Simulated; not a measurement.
# Cr2O6Ca2, PBE +U: a self-consistent calculation at fixed positions

Program: an electronic-structure code (development build), plane waves with its own PAW datasets. The cell is a known structure type with other elements put in, at an estimated volume. It was generated, and needn't be a real material.

## Input

Lengths are in Å, energies in eV and positions fractional. Keys for the starting density, mixing and convergence are left out.

```yaml
crystal:
  lattice:
    - [0.0, 3.85996637, 3.85996637]
    - [3.85996637, 0.0, 3.85996637]
    - [3.85996637, 3.85996637, 0.0]
  atoms:
    - { symbol: Cr, position: [0.0, 0.0, 0.0], spin: 2.0 }
    - { symbol: Cr, position: [0.5, 0.5, 0.5], spin: -2.0 }
    - { symbol: O, position: [0.75, 0.25, 0.25] }
    - { symbol: O, position: [0.25, 0.75, 0.75] }
    - { symbol: O, position: [0.25, 0.75, 0.25] }
    - { symbol: O, position: [0.75, 0.25, 0.75] }
    - { symbol: O, position: [0.25, 0.25, 0.75] }
    - { symbol: O, position: [0.75, 0.75, 0.25] }
    - { symbol: Ca, position: [0.25, 0.25, 0.25] }
    - { symbol: Ca, position: [0.75, 0.75, 0.75] }
kpoints:
  mp_grid: { grid: [4, 4, 4], shift: [0.0, 0.0, 0.0] }
magnetization:
  spin_polarized: true
scf:
  occupations: { method: fermi_dirac }
hamiltonian:
  pseudopotentials: { kind: paw }
  xc: pbe
  hubbard:
    projectors: all-electron-ortho-atomic
    sites: [{ species: Cr, l: d, u_eff: 3.82 }]
basis:
  ecutwfc: 420
```

## Result

- Free energy: -13795.5909 eV per cell, -1379.5591 eV per atom (its zero depends on the PAW datasets)
- Energy extrapolated to zero smearing: -13795.4707 eV per cell
- Valence electrons: 84
- k-points at the start of the run: 8
- Spin: collinear
- Total spin moment of the cell: about 0.0 μB

Electrons near each atom are the smooth valence density's integral over a sphere (radii in Å: Cr 1.40, O 0.95, Ca 1.40). The spheres may overlap, only waves up to 11 Å⁻¹ are summed, and the values aren't ionic charges. The spin moments are the program's own, from other spheres that don't overlap.

| Atom | Electrons | Spin moment, μB |
|---|---|---|
| Cr 1 | 14.45 | 2.00 |
| Cr 2 | 14.45 | -2.00 |
| O 3 | 5.69 | 0.00 |
| O 4 | 5.69 | 0.00 |
| O 5 | 5.69 | 0.00 |
| O 6 | 5.69 | 0.00 |
| O 7 | 5.69 | 0.00 |
| O 8 | 5.69 | 0.00 |
| Ca 9 | 8.33 | 0.00 |
| Ca 10 | 8.33 | 0.00 |

Long-wave Fourier components of the smooth valence density, as the integral over the cell of the density times exp(-iG·r), in electrons:

| h k l | d, Å | Re | Im |
|---|---|---|---|
| 0 1 1 | 3.860 | 17.9 | 0.00 |
| 1 0 1 | 3.860 | 17.9 | 0.00 |
| 1 1 0 | 3.860 | 17.9 | 0.00 |
| 0 1 -1 | 2.729 | 19.1 | 0.00 |
| 1 0 -1 | 2.729 | 19.1 | 0.00 |
| 1 1 2 | 2.729 | 19.1 | 0.00 |
| 1 2 1 | 2.729 | 19.1 | 0.00 |
| 1 -1 0 | 2.729 | 19.1 | 0.00 |
| 2 1 1 | 2.729 | 19.1 | 0.00 |
| 0 0 2 | 2.229 | -14.5 | 0.00 |
| 0 2 0 | 2.229 | -14.5 | 0.00 |
| 2 0 0 | 2.229 | -14.5 | 0.00 |
| 2 2 2 | 2.229 | -14.5 | 0.00 |
| 0 2 2 | 1.930 | 36.5 | 0.00 |

This state isn't known to be the ground state.
